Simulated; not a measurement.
# O2H2Na2, PBEsol: a self-consistent calculation at fixed positions

Program: an electronic-structure code (development build), plane waves with its own PAW datasets. The cell is strained, with displaced atoms. It was generated, and needn't be a real material.

## Input

Lengths are in Å, energies in eV and positions fractional. Keys for the starting density, mixing and convergence are left out.

```yaml
crystal:
  lattice:
    - [3.300119, 0.002445, -0.068941]
    - [0.002518, 3.578666, -0.009171]
    - [1.14055, -0.014287, 5.53823]
  atoms:
    - { symbol: O, position: [0.161823, 0.253816, 0.233062] }
    - { symbol: O, position: [0.83852, 0.74767, 0.765887] }
    - { symbol: H, position: [0.073476, 0.251009, 0.39011] }
    - { symbol: H, position: [0.925637, 0.74511, 0.609203] }
    - { symbol: Na, position: [0.320327, 0.252032, 0.821514] }
    - { symbol: Na, position: [0.679358, 0.750705, 0.181042] }
kpoints:
  mp_grid: { grid: [6, 5, 3], shift: [0.5, 0.0, 0.5] }
magnetization:
  spin_polarized: false
scf:
  occupations: { method: fermi_dirac, width: 0.0161 }
  lower_state_search: "off"
hamiltonian:
  pseudopotentials: { kind: paw }
  xc: pbesol
basis:
  ecutwfc: 420
```

## Result

- Free energy: -4107.0831 eV per cell, -684.5138 eV per atom (its zero depends on the PAW datasets)
- Energy extrapolated to zero smearing: -4107.0831 eV per cell
- Valence electrons: 32
- k-points at the start of the run: 45
- Spin: not polarised

Electrons near each atom are the smooth valence density's integral over a sphere (radii in Å: O 0.95, H 0.66, Na 1.40). The spheres may overlap, only waves up to 11 Å⁻¹ are summed, and the values aren't ionic charges.

| Atom | Electrons |
|---|---|
| O 1 | 5.89 |
| O 2 | 5.89 |
| H 3 | 1.32 |
| H 4 | 1.33 |
| Na 5 | 8.38 |
| Na 6 | 8.38 |

Long-wave Fourier components of the smooth valence density, as its integral over the cell times exp(-iG·r), in electrons:

| h k l | d, Å | Re | Im |
|---|---|---|---|
| 0 0 1 | 5.561 | 6.88 | -0.05 |
| 0 1 0 | 3.579 | -0.28 | 0.00 |
| 1 0 0 | 3.246 | 0.18 | -0.01 |
| 1 0 1 | 3.055 | 0.17 | -0.08 |
| 0 1 -1 | 3.017 | -2.23 | -0.06 |
| 0 1 1 | 3.002 | 2.19 | -0.20 |
| 0 0 2 | 2.780 | -16.8 | 0.07 |
| 1 0 -1 | 2.605 | -5.46 | -0.15 |
| 1 1 0 | 2.407 | -17.7 | 0.11 |
| 1 -1 0 | 2.401 | 17.5 | 0.12 |
| 1 0 2 | 2.331 | 6.93 | -0.20 |
| 1 -1 1 | 2.324 | 13.8 | 0.04 |
| 1 1 1 | 2.323 | -13.6 | 0.15 |
| 0 1 -2 | 2.201 | -8.05 | -0.09 |

This state isn't known to be the ground state.
